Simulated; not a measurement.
# La2Mg2F8, r2SCAN: a self-consistent calculation at fixed positions

Program: an electronic-structure code (development build), plane waves with its own PAW datasets. The cell is a known structure type with other elements put in, at an estimated volume. It was generated, and needn't be a real material.

## Input

Lengths are in Å, energies in eV and positions fractional. Keys for the starting density, mixing and convergence are left out.

```yaml
crystal:
  lattice:
    - [3.890705, 0.0, 0.0]
    - [1.945352, -7.158817, 0.0]
    - [0.0, 0.0, -5.571702]
  atoms:
    - { symbol: La, position: [0.34183, 0.31634, 0.95382] }
    - { symbol: La, position: [0.65817, 0.68366, 0.45382] }
    - { symbol: Mg, position: [0.9165, 0.167, 0.4052] }
    - { symbol: Mg, position: [0.0835, 0.833, 0.9052] }
    - { symbol: F, position: [0.8398, 0.3204, 0.687] }
    - { symbol: F, position: [0.1602, 0.6796, 0.187] }
    - { symbol: F, position: [0.0327, 0.9346, 0.5709] }
    - { symbol: F, position: [0.9673, 0.0654, 0.0709] }
    - { symbol: F, position: [0.7999, 0.4002, 0.2131] }
    - { symbol: F, position: [0.2001, 0.5998, 0.7131] }
    - { symbol: F, position: [0.4157, 0.1686, 0.387] }
    - { symbol: F, position: [0.5843, 0.8314, 0.887] }
kpoints:
  mp_grid: { grid: [5, 3, 3], shift: [0.0, 0.0, 0.5] }
magnetization:
  spin_polarized: false
scf:
  occupations: { method: fermi_dirac }
  lower_state_search: "off"
hamiltonian:
  pseudopotentials: { kind: paw }
  xc: r2scan
basis:
  ecutwfc: 500
```

## Result

- Free energy: -22880.4048 eV per cell, -1906.7004 eV per atom (its zero depends on the PAW datasets)
- Energy extrapolated to zero smearing: -22880.2531 eV per cell
- Valence electrons: 98
- k-points at the start of the run: 16
- Spin: not polarised

Electrons near each atom are the smooth valence density's integral over a sphere (radii in Å: La 1.40, Mg 1.40, F 0.96). The spheres may overlap, only waves up to 11 Å⁻¹ are summed, and the values aren't ionic charges.

| Atom | Electrons |
|---|---|
| La 1 | 8.25 |
| La 2 | 8.25 |
| Mg 3 | 10.26 |
| Mg 4 | 10.26 |
| F 5 | 6.80 |
| F 6 | 6.80 |
| F 7 | 6.80 |
| F 8 | 6.80 |
| F 9 | 6.81 |
| F 10 | 6.81 |
| F 11 | 6.79 |
| F 12 | 6.79 |

Long-wave Fourier components of the smooth valence density, as its integral over the cell times exp(-iG·r), in electrons:

| h k l | d, Å | Re | Im |
|---|---|---|---|
| 0 1 0 | 7.159 | 4.23 | 0.00 |
| 0 1 1 | 4.397 | -10.5 | 6.80 |
| 0 1 -1 | 4.397 | 10.5 | 6.80 |
| 1 0 0 | 3.755 | 18.8 | 0.00 |
| 1 1 0 | 3.755 | 18.8 | 0.00 |
| 0 2 0 | 3.579 | -16.6 | 0.00 |
| 1 0 1 | 3.114 | 4.98 | -7.73 |
| 1 0 -1 | 3.114 | -4.98 | -7.73 |
| 1 1 1 | 3.114 | -4.98 | 7.73 |
| 1 1 -1 | 3.114 | 4.98 | 7.73 |
| 1 2 0 | 3.016 | -2.57 | 0.00 |
| 1 -1 0 | 3.016 | -2.57 | 0.00 |
| 0 2 1 | 3.011 | -15.9 | 15.0 |
| 0 2 -1 | 3.011 | 15.9 | 15.0 |

This state isn't known to be the ground state.
